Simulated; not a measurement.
# S4HgBi2, PBE: a self-consistent calculation at fixed positions

Program: an electronic-structure code (development build), plane waves with its own PAW datasets. The cell is a known structure type with other elements put in, at an estimated volume. It was generated, and needn't be a real material.

## Input

Lengths are in Å, energies in eV and positions fractional. Keys for the starting density, mixing and convergence are left out.

```yaml
crystal:
  lattice:
    - [0.0, 6.003409, 0.0]
    - [6.003409, 0.0, 0.0]
    - [3.001705, 3.001705, -5.567504]
  atoms:
    - { symbol: S, position: [0.37, 0.38, 0.74] }
    - { symbol: S, position: [0.62, 0.11, 0.26] }
    - { symbol: S, position: [0.89, 0.88, 0.74] }
    - { symbol: S, position: [0.12, 0.63, 0.26] }
    - { symbol: Hg, position: [0.5, 0.5, 0.0] }
    - { symbol: Bi, position: [0.75, 0.25, 0.5] }
    - { symbol: Bi, position: [0.0, 0.0, 0.0] }
kpoints:
  mp_grid: { grid: [4, 4, 3], shift: [0.5, 0.5, 0.0] }
magnetization:
  spin_polarized: false
scf:
  occupations: { method: gaussian, width: 0.0349 }
  lower_state_search: "off"
hamiltonian:
  pseudopotentials: { kind: paw }
  xc: pbe
basis:
  ecutwfc: 420
```

## Result

- Free energy: -42214.3355 eV per cell, -6030.6194 eV per atom (its zero depends on the PAW datasets)
- Energy extrapolated to zero smearing: -42214.3355 eV per cell
- Valence electrons: 74
- k-points at the start of the run: 24
- Spin: not polarised

Electrons near each atom are the smooth valence density's integral over a sphere (radii in Å: S 1.32, Hg 1.40, Bi 1.40). The spheres may overlap, only waves up to 11 Å⁻¹ are summed, and the values aren't ionic charges.

| Atom | Electrons |
|---|---|
| S 1 | 5.36 |
| S 2 | 5.36 |
| S 3 | 5.36 |
| S 4 | 5.36 |
| Hg 5 | 18.53 |
| Bi 6 | 12.88 |
| Bi 7 | 12.88 |

Long-wave Fourier components of the smooth valence density, as its integral over the cell times exp(-iG·r), in electrons:

| h k l | d, Å | Re | Im |
|---|---|---|---|
| 0 0 1 | 5.567 | 15.9 | 0.00 |
| 0 1 0 | 5.284 | -4.77 | -11.2 |
| 1 0 0 | 5.284 | -4.77 | 11.2 |
| 0 1 1 | 5.284 | -4.77 | 11.2 |
| 1 0 1 | 5.284 | -4.77 | -11.2 |
| 1 1 1 | 4.245 | 15.4 | 0.00 |
| 1 -1 0 | 4.245 | 15.4 | 0.00 |
| 1 1 0 | 3.376 | 31.2 | 12.7 |
| 1 -1 1 | 3.376 | 31.2 | 12.7 |
| 1 -1 -1 | 3.376 | 31.2 | -12.7 |
| 1 1 2 | 3.376 | 31.2 | -12.7 |
| 1 0 -1 | 3.157 | -4.98 | -8.40 |
| 0 1 2 | 3.157 | -4.98 | -8.40 |
| 0 1 -1 | 3.157 | -4.98 | 8.40 |

This state isn't known to be the ground state.
